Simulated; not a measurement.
# Si5Pb4Na6, PBE: a self-consistent calculation at fixed positions

Program: an electronic-structure code (development build), plane waves with its own PAW datasets. The cell is a crystal's, with a point defect. It was generated, and needn't be a real material.

## Input

Lengths are in Å, energies in eV and positions fractional. Keys for the starting density, mixing and convergence are left out.

```yaml
crystal:
  lattice:
    - [6.865929, -0.002757, 0.004832]
    - [-0.002757, 6.860719, -0.00823]
    - [0.004919, -0.008379, 6.980622]
  atoms:
    - { symbol: Si, position: [0.243252, 0.233755, 0.24819] }
    - { symbol: Si, position: [0.233658, 0.234408, 0.743776] }
    - { symbol: Si, position: [0.748767, 0.740845, 0.735435] }
    - { symbol: Pb, position: [0.990368, 0.005896, 0.998782] }
    - { symbol: Pb, position: [0.498681, 0.996543, 0.496006] }
    - { symbol: Pb, position: [0.506003, 0.506845, 0.005355] }
    - { symbol: Pb, position: [0.007125, 0.500946, 0.497832] }
    - { symbol: Na, position: [0.002699, 0.00294, 0.50525] }
    - { symbol: Na, position: [0.50587, 0.007687, 0.999848] }
    - { symbol: Na, position: [0.506768, 0.504866, 0.508753] }
    - { symbol: Na, position: [0.99936, 0.494245, 0.007232] }
    - { symbol: Si, position: [0.246862, 0.760917, 0.254947] }
    - { symbol: Si, position: [0.744268, 0.236905, 0.759858] }
    - { symbol: Na, position: [0.747196, 0.254273, 0.235301] }
    - { symbol: Na, position: [0.25926, 0.746738, 0.746779] }
kpoints:
  mp_grid: { grid: [3, 3, 3], shift: [0.5, 0.0, 0.0] }
magnetization:
  spin_polarized: false
scf:
  occupations: { method: fermi_dirac }
  lower_state_search: "off"
hamiltonian:
  pseudopotentials: { kind: paw }
  xc: pbe
basis:
  ecutwfc: 420
```

## Result

- Free energy: -59718.2197 eV per cell, -3981.2146 eV per atom (its zero depends on the PAW datasets)
- Energy extrapolated to zero smearing: -59718.1104 eV per cell
- Valence electrons: 130
- k-points at the start of the run: 14
- Spin: not polarised

Electrons near each atom are the smooth valence density's integral over a sphere (radii in Å: Si 1.40, Pb 1.40, Na 1.40). The spheres may overlap, only waves up to 11 Å⁻¹ are summed, and the values aren't ionic charges.

| Atom | Electrons |
|---|---|
| Si 1 | 3.00 |
| Si 2 | 3.00 |
| Si 3 | 3.01 |
| Pb 4 | 12.12 |
| Pb 5 | 12.11 |
| Pb 6 | 12.08 |
| Pb 7 | 12.10 |
| Na 8 | 8.42 |
| Na 9 | 8.40 |
| Na 10 | 8.37 |
| Na 11 | 8.37 |
| Si 12 | 3.00 |
| Si 13 | 3.01 |
| Na 14 | 8.45 |
| Na 15 | 8.43 |

Long-wave Fourier components of the smooth valence density, as its integral over the cell times exp(-iG·r), in electrons:

| h k l | d, Å | Re | Im |
|---|---|---|---|
| 0 0 1 | 6.981 | 0.32 | 2.78 |
| 1 0 0 | 6.866 | -0.26 | -2.04 |
| 0 1 0 | 6.861 | 0.53 | -3.31 |
| 0 1 -1 | 4.899 | 13.0 | -2.70 |
| 1 0 1 | 4.898 | 7.86 | 2.39 |
| 1 0 -1 | 4.891 | -7.98 | 2.99 |
| 0 1 1 | 4.887 | -13.0 | -1.82 |
| 1 -1 0 | 4.855 | -13.0 | 1.63 |
| 1 1 0 | 4.851 | 13.0 | -2.10 |
| 1 -1 1 | 3.991 | 6.88 | 3.71 |
| 1 1 -1 | 3.985 | 9.63 | 1.26 |
| 1 1 1 | 3.982 | 9.83 | -0.34 |
| 1 -1 -1 | 3.981 | 9.20 | -2.33 |
| 0 0 2 | 3.490 | 41.0 | -3.38 |

This state isn't known to be the ground state.
